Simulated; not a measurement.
# N5La3V2, PBE: a self-consistent calculation at fixed positions

Program: an electronic-structure code (development build), plane waves with its own PAW datasets. The cell is a crystal's, with a point defect. It was generated, and needn't be a real material.

## Input

Lengths are in Å, energies in eV and positions fractional. Keys for the starting density, mixing and convergence are left out.

```yaml
crystal:
  lattice:
    - [-0.086123, 4.101126, 0.01876]
    - [3.96098, -0.086123, -0.070661]
    - [2.120323, 1.958945, -10.386849]
  atoms:
    - { symbol: "N", position: [0.919658, 0.447896, 0.170019] }
    - { symbol: "N", position: [0.42832, 0.961452, 0.166967] }
    - { symbol: "N", position: [0.079249, 0.565394, 0.81427] }
    - { symbol: La, position: [0.039936, 0.019543, 0.993465] }
    - { symbol: V, position: [0.336186, 0.375498, 0.21293], spin: 2.0 }
    - { symbol: V, position: [0.586616, 0.621554, 0.806193], spin: -2.0 }
    - { symbol: "N", position: [0.280736, 0.302431, 0.389314] }
    - { symbol: "N", position: [0.707073, 0.695995, 0.601209] }
    - { symbol: La, position: [0.791928, 0.862068, 0.373033] }
    - { symbol: La, position: [0.172179, 0.166205, 0.625095] }
kpoints:
  mp_grid: { grid: [5, 5, 2], shift: [0.5, 0.0, 0.0] }
magnetization:
  spin_polarized: true
scf:
  occupations: { method: fermi_dirac }
hamiltonian:
  pseudopotentials: { kind: paw }
  xc: pbe
basis:
  ecutwfc: 420
```

## Result

- Free energy: -26505.2746 eV per cell, -2650.5275 eV per atom (its zero depends on the PAW datasets)
- Energy extrapolated to zero smearing: -26505.2160 eV per cell
- Valence electrons: 84
- k-points at the start of the run: 26
- Spin: collinear
- Total spin moment of the cell: about -2.2 μB

Electrons near each atom are the smooth valence density's integral over a sphere (radii in Å: N 1.02, La 1.40, V 1.40). The spheres may overlap, only waves up to 11 Å⁻¹ are summed, and the values aren't ionic charges. The spin moments are the program's own, from other spheres that don't overlap.

| Atom | Electrons | Spin moment, μB |
|---|---|---|
| N 1 | 4.79 | -0.01 |
| N 2 | 4.79 | -0.02 |
| N 3 | 4.77 | 0.13 |
| La 4 | 8.20 | -0.07 |
| V 5 | 13.24 | -0.03 |
| V 6 | 12.22 | -1.26 |
| N 7 | 4.85 | 0.00 |
| N 8 | 4.71 | 0.03 |
| La 9 | 8.25 | -0.01 |
| La 10 | 8.20 | -0.03 |

Long-wave Fourier components of the smooth valence density, as its integral over the cell times exp(-iG·r), in electrons:

| h k l | d, Å | Re | Im |
|---|---|---|---|
| 0 0 1 | 10.356 | 2.15 | -4.32 |
| 0 0 2 | 5.178 | -16.4 | -1.54 |
| 1 0 0 | 4.027 | -1.63 | -6.10 |
| 1 0 1 | 4.014 | -6.58 | -1.52 |
| 0 1 1 | 3.912 | -14.9 | -2.96 |
| 0 1 0 | 3.861 | -7.70 | -0.14 |
| 1 0 -1 | 3.537 | 9.34 | -3.59 |
| 1 0 2 | 3.512 | 5.13 | 2.70 |
| 0 1 2 | 3.486 | 8.17 | -3.11 |
| 0 0 3 | 3.452 | -9.77 | 2.46 |
| 0 1 -1 | 3.382 | 10.3 | 4.22 |
| 1 0 -2 | 2.925 | 15.5 | 4.03 |
| 0 1 3 | 2.913 | 23.8 | -4.00 |
| 1 -1 0 | 2.909 | 23.6 | 3.96 |

This state isn't known to be the ground state.
